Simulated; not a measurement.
# F2S2Pr2, PBE +U: a self-consistent calculation at fixed positions

Program: an electronic-structure code (development build), plane waves with its own PAW datasets. The cell is a known structure type with other elements put in, at an estimated volume. It was generated, and needn't be a real material.

## Input

Lengths are in Å, energies in eV and positions fractional. Keys for the starting density, mixing and convergence are left out.

```yaml
crystal:
  lattice:
    - [4.014041, 0.0, 0.0]
    - [0.0, 4.014041, 0.0]
    - [0.0, 0.0, 6.986182]
  atoms:
    - { symbol: F, position: [0.75, 0.25, 0.0] }
    - { symbol: F, position: [0.25, 0.75, 0.0] }
    - { symbol: S, position: [0.25, 0.25, 0.648] }
    - { symbol: S, position: [0.75, 0.75, 0.352] }
    - { symbol: Pr, position: [0.25, 0.25, 0.2316] }
    - { symbol: Pr, position: [0.75, 0.75, 0.7684] }
kpoints:
  mp_grid: { grid: [5, 5, 3], shift: [0.5, 0.5, 0.5] }
magnetization:
  spin_polarized: false
scf:
  occupations: { method: fermi_dirac }
hamiltonian:
  pseudopotentials: { kind: paw }
  xc: pbe
  hubbard:
    projectors: all-electron-ortho-atomic
    sites: [{ species: Pr, l: f, u_eff: 4.55 }]
basis:
  ecutwfc: 420
```

## Result

- Free energy: -17298.2502 eV per cell, -2883.0417 eV per atom (its zero depends on the PAW datasets)
- Energy extrapolated to zero smearing: -17298.2502 eV per cell
- Valence electrons: 52
- k-points at the start of the run: 38 (the crystal's symmetry wasn't imposed)
- Spin: not polarised

Electrons near each atom are the smooth valence density's integral over a sphere (radii in Å: F 0.96, S 1.32, Pr 1.40). The spheres may overlap, only waves up to 11 Å⁻¹ are summed, and the values aren't ionic charges.

| Atom | Electrons |
|---|---|
| F 1 | 6.71 |
| F 2 | 6.71 |
| S 3 | 5.40 |
| S 4 | 5.40 |
| Pr 5 | 10.24 |
| Pr 6 | 10.24 |

Eigenvalues of the Hubbard occupation matrices (for one spin):

- Pr 5 4f: 0.01 0.01 0.01 0.01 0.01 0.01 1.00
- Pr 6 4f: 0.01 0.01 0.01 0.01 0.01 0.01 1.00

Long-wave Fourier components of the smooth valence density, as its integral over the cell times exp(-iG·r), in electrons:

| h k l | d, Å | Re | Im |
|---|---|---|---|
| 0 0 1 | 6.986 | 9.56 | 0.00 |
| 0 0 2 | 3.493 | -3.31 | 0.00 |
| 0 1 1 | 3.480 | -7.86 | 0.00 |
| 0 1 -1 | 3.480 | 7.86 | 0.00 |
| 1 0 1 | 3.480 | -7.86 | 0.00 |
| 1 0 -1 | 3.480 | 7.86 | 0.00 |
| 1 1 0 | 2.838 | -4.47 | 0.00 |
| 1 -1 0 | 2.838 | 4.47 | 0.00 |
| 0 1 2 | 2.635 | -6.02 | 0.00 |
| 0 1 -2 | 2.635 | 6.02 | 0.00 |
| 1 0 2 | 2.635 | -6.02 | 0.00 |
| 1 0 -2 | 2.635 | 6.02 | 0.00 |
| 1 1 1 | 2.630 | 11.6 | 0.00 |
| 1 1 -1 | 2.630 | 11.6 | 0.00 |

This state isn't known to be the ground state.
